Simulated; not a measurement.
# AuGd2Si4Al6, PBE: a self-consistent calculation at fixed positions

Program: an electronic-structure code (development build), plane waves with its own PAW datasets. The cell matches entry 4312596 of the Crystallography Open Database, at 1.030 times its volume per atom.

## Input

Lengths are in Å, energies in eV and positions fractional. Keys for the starting density, mixing and convergence are left out.

```yaml
crystal:
  lattice:
    - [4.216403, 0.0, 0.0]
    - [-2.108201, 3.651513, 0.0]
    - [-2.108201, 1.217171, 17.031979]
  atoms:
    - { symbol: Au, position: [0.0, 0.0, 0.0] }
    - { symbol: Gd, position: [0.43407, 0.56593, 0.30231] }
    - { symbol: Gd, position: [0.56593, 0.43407, 0.69769] }
    - { symbol: Si, position: [0.13538, 0.86462, 0.40614] }
    - { symbol: Si, position: [0.86462, 0.13538, 0.59386] }
    - { symbol: Si, position: [0.73343, 0.26657, 0.20019] }
    - { symbol: Si, position: [0.26657, 0.73343, 0.79981] }
    - { symbol: Al, position: [0.81469, 0.18531, 0.44397] }
    - { symbol: Al, position: [0.18531, 0.81469, 0.55603] }
    - { symbol: Al, position: [0.68268, 0.31732, 0.04794] }
    - { symbol: Al, position: [0.31732, 0.68268, 0.95206] }
    - { symbol: Al, position: [0.05126, 0.94874, 0.15378] }
    - { symbol: Al, position: [0.94874, 0.05126, 0.84622] }
kpoints:
  mp_grid: { grid: [5, 5, 1], shift: [0.5, 0.5, 0.5] }
magnetization:
  spin_polarized: false
scf:
  occupations: { method: fermi_dirac }
  lower_state_search: "off"
hamiltonian:
  pseudopotentials: { kind: paw }
  xc: pbe
basis:
  ecutwfc: 420
```

## Result

- Free energy: -37573.3817 eV per cell, -2890.2601 eV per atom (its zero depends on the PAW datasets)
- Energy extrapolated to zero smearing: -37572.4882 eV per cell
- Valence electrons: 89
- k-points at the start of the run: 9
- Spin: not polarised

Electrons near each atom are the smooth valence density's integral over a sphere (radii in Å: Au 1.40, Gd 1.40, Si 1.40, Al 1.40). The spheres may overlap, only waves up to 11 Å⁻¹ are summed, and the values aren't ionic charges.

| Atom | Electrons |
|---|---|
| Au 1 | 18.25 |
| Gd 2 | 15.86 |
| Gd 3 | 15.86 |
| Si 4 | 3.49 |
| Si 5 | 3.49 |
| Si 6 | 3.44 |
| Si 7 | 3.44 |
| Al 8 | 2.15 |
| Al 9 | 2.15 |
| Al 10 | 2.25 |
| Al 11 | 2.25 |
| Al 12 | 2.11 |
| Al 13 | 2.11 |

Long-wave Fourier components of the smooth valence density, as its integral over the cell times exp(-iG·r), in electrons:

| h k l | d, Å | Re | Im |
|---|---|---|---|
| 0 0 1 | 17.032 | 6.61 | 0.00 |
| 0 0 2 | 8.516 | -5.35 | 0.00 |
| 0 0 3 | 5.677 | 34.9 | 0.00 |
| 0 0 4 | 4.258 | 19.2 | 0.00 |
| 0 1 0 | 3.642 | -5.03 | 0.00 |
| 1 0 0 | 3.642 | -5.03 | 0.00 |
| 1 -1 -1 | 3.642 | -5.01 | 0.00 |
| 0 1 1 | 3.615 | 25.0 | 0.00 |
| 1 0 -1 | 3.615 | 25.0 | 0.00 |
| 1 -1 0 | 3.615 | 25.0 | 0.00 |
| 1 0 1 | 3.511 | 11.2 | 0.00 |
| 0 1 -1 | 3.511 | 11.2 | 0.00 |
| 1 -1 -2 | 3.511 | 11.2 | 0.00 |
| 0 1 2 | 3.439 | 21.2 | 0.00 |

This state isn't known to be the ground state.
